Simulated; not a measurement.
# Pd3Cm, r2SCAN: a self-consistent calculation at fixed positions

Program: an electronic-structure code (development build), plane waves with its own PAW datasets. The cell matches entry 1524326 of the Crystallography Open Database, at 0.985 times its volume per atom.

## Input

Lengths are in Å, energies in eV and positions fractional. Keys for the starting density, mixing and convergence are left out.

```yaml
crystal:
  lattice:
    - [4.12642078, 0.0, 0.0]
    - [0.0, 4.12642078, 0.0]
    - [0.0, 0.0, 4.12642078]
  atoms:
    - { symbol: Pd, position: [0.0, 0.5, 0.5] }
    - { symbol: Pd, position: [0.5, 0.0, 0.5] }
    - { symbol: Pd, position: [0.5, 0.5, 0.0] }
    - { symbol: Cm, position: [0.0, 0.0, 0.0] }
kpoints:
  mp_grid: { grid: [4, 4, 4], shift: [0.5, 0.5, 0.5] }
magnetization:
  spin_polarized: true
scf:
  occupations: { method: fermi_dirac }
hamiltonian:
  pseudopotentials: { kind: paw }
  xc: r2scan
basis:
  ecutwfc: 500
```

## Result

- Free energy: -37159.9025 eV per cell, -9289.9756 eV per atom (its zero depends on the PAW datasets)
- Energy extrapolated to zero smearing: -37159.8533 eV per cell
- Valence electrons: 72
- k-points at the start of the run: 4
- Spin: collinear
- Total spin moment of the cell: about 7.3 μB

Electrons near each atom are the smooth valence density's integral over a sphere (radii in Å: Pd 1.40, Cm 1.40). The spheres may overlap, only waves up to 11 Å⁻¹ are summed, and the values aren't ionic charges. The spin moments are the program's own, from other spheres that don't overlap.

| Atom | Electrons | Spin moment, μB |
|---|---|---|
| Pd 1 | 17.38 | 0.05 |
| Pd 2 | 17.38 | 0.05 |
| Pd 3 | 17.38 | 0.05 |
| Cm 4 | 15.52 | 6.78 |

Long-wave Fourier components of the smooth valence density, as its integral over the cell times exp(-iG·r), in electrons:

| h k l | d, Å | Re | Im |
|---|---|---|---|
| 0 0 1 | 4.126 | -1.78 | 0.00 |
| 0 1 0 | 4.126 | -1.78 | 0.00 |
| 1 0 0 | 4.126 | -1.78 | 0.00 |
| 0 1 1 | 2.918 | -2.12 | 0.00 |
| 0 1 -1 | 2.918 | -2.12 | 0.00 |
| 1 0 1 | 2.918 | -2.12 | 0.00 |
| 1 0 -1 | 2.918 | -2.12 | 0.00 |
| 1 1 0 | 2.918 | -2.12 | 0.00 |
| 1 -1 0 | 2.918 | -2.12 | 0.00 |
| 1 1 1 | 2.382 | 35.3 | 0.00 |
| 1 1 -1 | 2.382 | 35.3 | 0.00 |
| 1 -1 1 | 2.382 | 35.3 | 0.00 |
| 1 -1 -1 | 2.382 | 35.3 | 0.00 |
| 0 0 2 | 2.063 | 29.0 | 0.00 |

This state isn't known to be the ground state. An open f shell has many self-consistent states, and a run often ends in a higher one.
